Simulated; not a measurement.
# Ba2Ti2O6, r2SCAN +U: a self-consistent calculation at fixed positions

Program: an electronic-structure code (development build), plane waves with its own PAW datasets. The cell matches entry 9016084 of the Crystallography Open Database, at 0.972 times its volume per atom.

## Input

Lengths are in Å, energies in eV and positions fractional. Keys for the starting density, mixing and convergence are left out.

```yaml
crystal:
  lattice:
    - [-3.94634985, -2.81016838, 2.81883547]
    - [-3.94634985, 2.81016838, -2.81883547]
    - [0.0, 2.81016838, 2.81883547]
  atoms:
    - { symbol: Ba, position: [0.0, 0.0, 0.0] }
    - { symbol: Ba, position: [0.5, 0.5, 0.0] }
    - { symbol: Ti, position: [0.00395, 0.49605, 0.5079] }
    - { symbol: Ti, position: [0.50395, 0.99605, 0.5079] }
    - { symbol: O, position: [0.24605, 0.75395, 0.4921] }
    - { symbol: O, position: [0.74605, 0.25395, 0.4921] }
    - { symbol: O, position: [0.246855, 0.253145, 0.50251] }
    - { symbol: O, position: [0.746855, 0.753145, 0.50251] }
    - { symbol: O, position: [0.001255, 0.498745, 0.99371] }
    - { symbol: O, position: [0.501255, 0.998745, 0.99371] }
kpoints:
  mp_grid: { grid: [3, 3, 5], shift: [0.5, 0.5, 0.0] }
magnetization:
  spin_polarized: true
scf:
  occupations: { method: fermi_dirac }
hamiltonian:
  pseudopotentials: { kind: paw }
  xc: r2scan
  hubbard:
    projectors: all-electron-ortho-atomic
    sites: [{ species: Ti, l: d, u_eff: 6.07 }]
basis:
  ecutwfc: 500
```

## Result

- Free energy: -20357.4885 eV per cell, -2035.7489 eV per atom (its zero depends on the PAW datasets)
- Energy extrapolated to zero smearing: -20357.4885 eV per cell
- Valence electrons: 80
- k-points at the start of the run: 16
- Spin: collinear, with every site's spin moment under 0.01 μB

Electrons near each atom are the smooth valence density's integral over a sphere (radii in Å: Ba 1.40, Ti 1.40, O 0.95). The spheres may overlap, only waves up to 11 Å⁻¹ are summed, and the values aren't ionic charges.

| Atom | Electrons |
|---|---|
| Ba 1 | 7.46 |
| Ba 2 | 7.46 |
| Ti 3 | 11.64 |
| Ti 4 | 11.64 |
| O 5 | 5.80 |
| O 6 | 5.80 |
| O 7 | 5.80 |
| O 8 | 5.80 |
| O 9 | 5.80 |
| O 10 | 5.80 |

Long-wave Fourier components of the smooth valence density, as its integral over the cell times exp(-iG·r), in electrons:

| h k l | d, Å | Re | Im |
|---|---|---|---|
| 0 0 1 | 3.980 | -16.8 | 0.92 |
| 1 -1 0 | 3.980 | -16.8 | 0.92 |
| 1 1 0 | 3.946 | -16.8 | 0.00 |
| 1 -1 1 | 2.819 | 10.5 | -0.92 |
| 1 -1 -1 | 2.810 | 10.6 | 0.00 |
| 0 2 0 | 2.802 | 10.5 | 1.60 |
| 1 1 1 | 2.802 | 10.5 | -1.60 |
| 1 1 -1 | 2.802 | 10.5 | 1.60 |
| 2 0 0 | 2.802 | 10.5 | -1.60 |
| 0 2 -1 | 2.294 | 14.4 | -2.21 |
| 2 0 1 | 2.294 | 14.4 | 2.21 |
| 0 2 1 | 2.289 | 14.3 | 0.00 |
| 2 0 -1 | 2.289 | 14.3 | 0.00 |
| 0 0 2 | 1.990 | 29.4 | -0.01 |

This state isn't known to be the ground state.
